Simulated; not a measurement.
# Te6Ba2YRu, a composed functional: a self-consistent calculation at fixed positions

Program: an electronic-structure code (development build), plane waves with its own PAW datasets. The cell is a known structure type with other elements put in, then strained and with its atoms displaced. It was generated, and needn't be a real material.

## Input

Lengths are in Å, energies in eV and positions fractional. Keys for the starting density, mixing and convergence are left out.

```yaml
crystal:
  lattice:
    - [0.035838, 5.228396, 5.278778]
    - [5.254979, -0.069085, 5.383701]
    - [5.195962, 5.274302, -0.010068]
  atoms:
    - { symbol: Te, position: [0.743306, 0.259748, 0.281163] }
    - { symbol: Te, position: [0.258557, 0.73614, 0.286052] }
    - { symbol: Te, position: [0.279014, 0.757774, 0.719049] }
    - { symbol: Te, position: [0.727298, 0.26595, 0.748188] }
    - { symbol: Te, position: [0.260987, 0.255176, 0.748021] }
    - { symbol: Te, position: [0.723826, 0.711409, 0.305915] }
    - { symbol: Ba, position: [0.259722, 0.248396, 0.247143] }
    - { symbol: Ba, position: [0.752656, 0.743188, 0.734373] }
    - { symbol: "Y", position: [0.006861, 0.990158, 0.009735] }
    - { symbol: Ru, position: [0.508602, 0.513707, 0.476132] }
kpoints:
  mp_grid: { grid: [3, 3, 3], shift: [0.5, 0.0, 0.5] }
magnetization:
  spin_polarized: false
scf:
  occupations: { method: fermi_dirac }
  lower_state_search: "off"
hamiltonian:
  pseudopotentials: { kind: paw }
  xc: { exchange: pbe, correlation: pbe }
basis:
  ecutwfc: 420
```

## Result

- Free energy: -63511.2142 eV per cell, -6351.1214 eV per atom (its zero depends on the PAW datasets)
- Energy extrapolated to zero smearing: -63511.0415 eV per cell
- Valence electrons: 143
- k-points at the start of the run: 14
- Spin: not polarised

Electrons near each atom are the smooth valence density's integral over a sphere (radii in Å: Te 1.40, Ba 1.40, Y 1.40, Ru 1.40). The spheres may overlap, only waves up to 11 Å⁻¹ are summed, and the values aren't ionic charges.

| Atom | Electrons |
|---|---|
| Te 1 | 14.37 |
| Te 2 | 14.40 |
| Te 3 | 14.30 |
| Te 4 | 14.24 |
| Te 5 | 14.24 |
| Te 6 | 14.50 |
| Ba 7 | 7.33 |
| Ba 8 | 7.35 |
| Y 9 | 9.15 |
| Ru 10 | 16.13 |

Long-wave Fourier components of the smooth valence density, as its integral over the cell times exp(-iG·r), in electrons:

| h k l | d, Å | Re | Im |
|---|---|---|---|
| 0 1 0 | 6.181 | -11.9 | 1.35 |
| 0 0 1 | 6.089 | -19.1 | -1.41 |
| 1 1 1 | 6.075 | -11.8 | 0.09 |
| 1 0 0 | 6.021 | -14.4 | 0.28 |
| 1 1 0 | 5.335 | 35.5 | -7.75 |
| 1 0 1 | 5.285 | 35.0 | -3.30 |
| 0 1 1 | 5.207 | 35.0 | -3.53 |
| 0 1 -1 | 3.796 | 7.06 | -11.5 |
| 1 2 1 | 3.760 | 6.10 | 0.33 |
| 1 -1 0 | 3.717 | 5.60 | -2.99 |
| 2 1 1 | 3.715 | 5.50 | -5.42 |
| 1 1 2 | 3.701 | 6.24 | 4.59 |
| 1 0 -1 | 3.693 | 7.01 | -2.91 |
| 1 2 0 | 3.244 | 3.50 | 4.36 |

This state isn't known to be the ground state.
